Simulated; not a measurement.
# Bi2Se2S, LDA: a self-consistent calculation at fixed positions

Program: an electronic-structure code (development build), plane waves with its own PAW datasets. The cell is a known structure type with other elements put in, at an estimated volume. It was generated, and needn't be a real material.

## Input

Lengths are in Å, energies in eV and positions fractional. Keys for the starting density, mixing and convergence are left out.

```yaml
crystal:
  lattice:
    - [4.03163, 0.0, 0.0]
    - [-2.015815, 3.491499, 0.0]
    - [-2.015815, 1.163833, 9.360869]
  atoms:
    - { symbol: Bi, position: [0.39806, 0.60194, 0.19418] }
    - { symbol: Bi, position: [0.60194, 0.39806, 0.80582] }
    - { symbol: Se, position: [0.2116, 0.7884, 0.6348] }
    - { symbol: Se, position: [0.7884, 0.2116, 0.3652] }
    - { symbol: S, position: [0.0, 0.0, 0.0] }
kpoints:
  mp_grid: { grid: [5, 5, 2], shift: [0.0, 0.0, 0.5] }
magnetization:
  spin_polarized: false
scf:
  occupations: { method: methfessel_paxton, width: 0.2771 }
  lower_state_search: "off"
hamiltonian:
  pseudopotentials: { kind: paw }
  xc: lda
basis:
  ecutwfc: 420
```

## Result

- Free energy: -35809.6814 eV per cell, -7161.9363 eV per atom (its zero depends on the PAW datasets)
- Energy extrapolated to zero smearing: -35809.6821 eV per cell
- Valence electrons: 68
- k-points at the start of the run: 15
- Spin: not polarised

Electrons near each atom are the smooth valence density's integral over a sphere (radii in Å: Bi 1.40, Se 1.40, S 1.32). The spheres may overlap, only waves up to 11 Å⁻¹ are summed, and the values aren't ionic charges.

| Atom | Electrons |
|---|---|
| Bi 1 | 12.69 |
| Bi 2 | 12.69 |
| Se 3 | 14.88 |
| Se 4 | 14.88 |
| S 5 | 5.24 |

Long-wave Fourier components of the smooth valence density, as its integral over the cell times exp(-iG·r), in electrons:

| h k l | d, Å | Re | Im |
|---|---|---|---|
| 0 0 1 | 9.361 | -5.24 | 0.00 |
| 0 0 2 | 4.680 | -15.9 | 0.00 |
| 0 1 0 | 3.465 | -5.54 | 0.00 |
| 1 0 0 | 3.465 | -5.54 | 0.00 |
| 1 -1 -1 | 3.465 | -5.54 | 0.00 |
| 1 0 -1 | 3.388 | -12.5 | 0.00 |
| 1 -1 0 | 3.388 | -12.5 | 0.00 |
| 0 1 1 | 3.388 | -12.5 | 0.00 |
| 0 1 -1 | 3.126 | 1.85 | 0.00 |
| 1 0 1 | 3.126 | 1.85 | 0.00 |
| 1 -1 -2 | 3.126 | 1.85 | 0.00 |
| 0 0 3 | 3.120 | 7.07 | 0.00 |
| 0 1 2 | 2.965 | 38.2 | 0.00 |
| 1 0 -2 | 2.965 | 38.2 | 0.00 |

This state isn't known to be the ground state.
